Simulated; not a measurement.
# F6Cs2Co, a composed functional: a self-consistent calculation at fixed positions

Program: an electronic-structure code (development build), plane waves with its own PAW datasets. The cell is a known structure type with other elements put in, at an estimated volume. It was generated, and needn't be a real material.

## Input

Lengths are in Å, energies in eV and positions fractional. Keys for the starting density, mixing and convergence are left out.

```yaml
crystal:
  lattice:
    - [0.0, 4.359407, 4.359407]
    - [4.359407, 0.0, 4.359407]
    - [4.359407, 4.359407, 0.0]
  atoms:
    - { symbol: F, position: [0.805, 0.195, 0.195] }
    - { symbol: F, position: [0.195, 0.805, 0.195] }
    - { symbol: F, position: [0.195, 0.805, 0.805] }
    - { symbol: F, position: [0.805, 0.195, 0.805] }
    - { symbol: F, position: [0.195, 0.195, 0.805] }
    - { symbol: F, position: [0.805, 0.805, 0.195] }
    - { symbol: Cs, position: [0.25, 0.25, 0.25] }
    - { symbol: Cs, position: [0.75, 0.75, 0.75] }
    - { symbol: Co, position: [0.0, 0.0, 0.0] }
kpoints:
  mp_grid: { grid: [4, 4, 4], shift: [0.0, 0.0, 0.0] }
magnetization:
  spin_polarized: false
scf:
  occupations: { method: fermi_dirac }
  lower_state_search: "off"
hamiltonian:
  pseudopotentials: { kind: paw }
  xc: { exchange: r2scan, correlation: pbe }
basis:
  ecutwfc: 500
```

## Result

- Free energy: -21365.6107 eV per cell, -2373.9567 eV per atom (its zero depends on the PAW datasets)
- Energy extrapolated to zero smearing: -21365.4789 eV per cell
- Valence electrons: 77
- k-points at the start of the run: 8
- Spin: not polarised

Electrons near each atom are the smooth valence density's integral over a sphere (radii in Å: F 0.96, Cs 1.40, Co 1.39). The spheres may overlap, only waves up to 11 Å⁻¹ are summed, and the values aren't ionic charges.

| Atom | Electrons |
|---|---|
| F 1 | 6.81 |
| F 2 | 6.81 |
| F 3 | 6.81 |
| F 4 | 6.81 |
| F 5 | 6.81 |
| F 6 | 6.81 |
| Cs 7 | 6.73 |
| Cs 8 | 6.73 |
| Co 9 | 20.71 |

Long-wave Fourier components of the smooth valence density, as its integral over the cell times exp(-iG·r), in electrons:

| h k l | d, Å | Re | Im |
|---|---|---|---|
| 0 0 1 | 5.034 | 27.9 | 0.00 |
| 0 1 0 | 5.034 | 27.9 | 0.00 |
| 1 0 0 | 5.034 | 27.9 | 0.00 |
| 1 1 1 | 5.034 | 27.9 | 0.00 |
| 0 1 1 | 4.359 | 19.4 | 0.00 |
| 1 0 1 | 4.359 | 19.4 | 0.00 |
| 1 1 0 | 4.359 | 19.4 | 0.00 |
| 0 1 -1 | 3.083 | 12.6 | 0.00 |
| 1 0 -1 | 3.083 | 12.6 | 0.00 |
| 1 1 2 | 3.083 | 12.6 | 0.00 |
| 1 2 1 | 3.083 | 12.6 | 0.00 |
| 1 -1 0 | 3.083 | 12.6 | 0.00 |
| 2 1 1 | 3.083 | 12.6 | 0.00 |
| 0 1 2 | 2.629 | 9.53 | 0.00 |

This state isn't known to be the ground state.
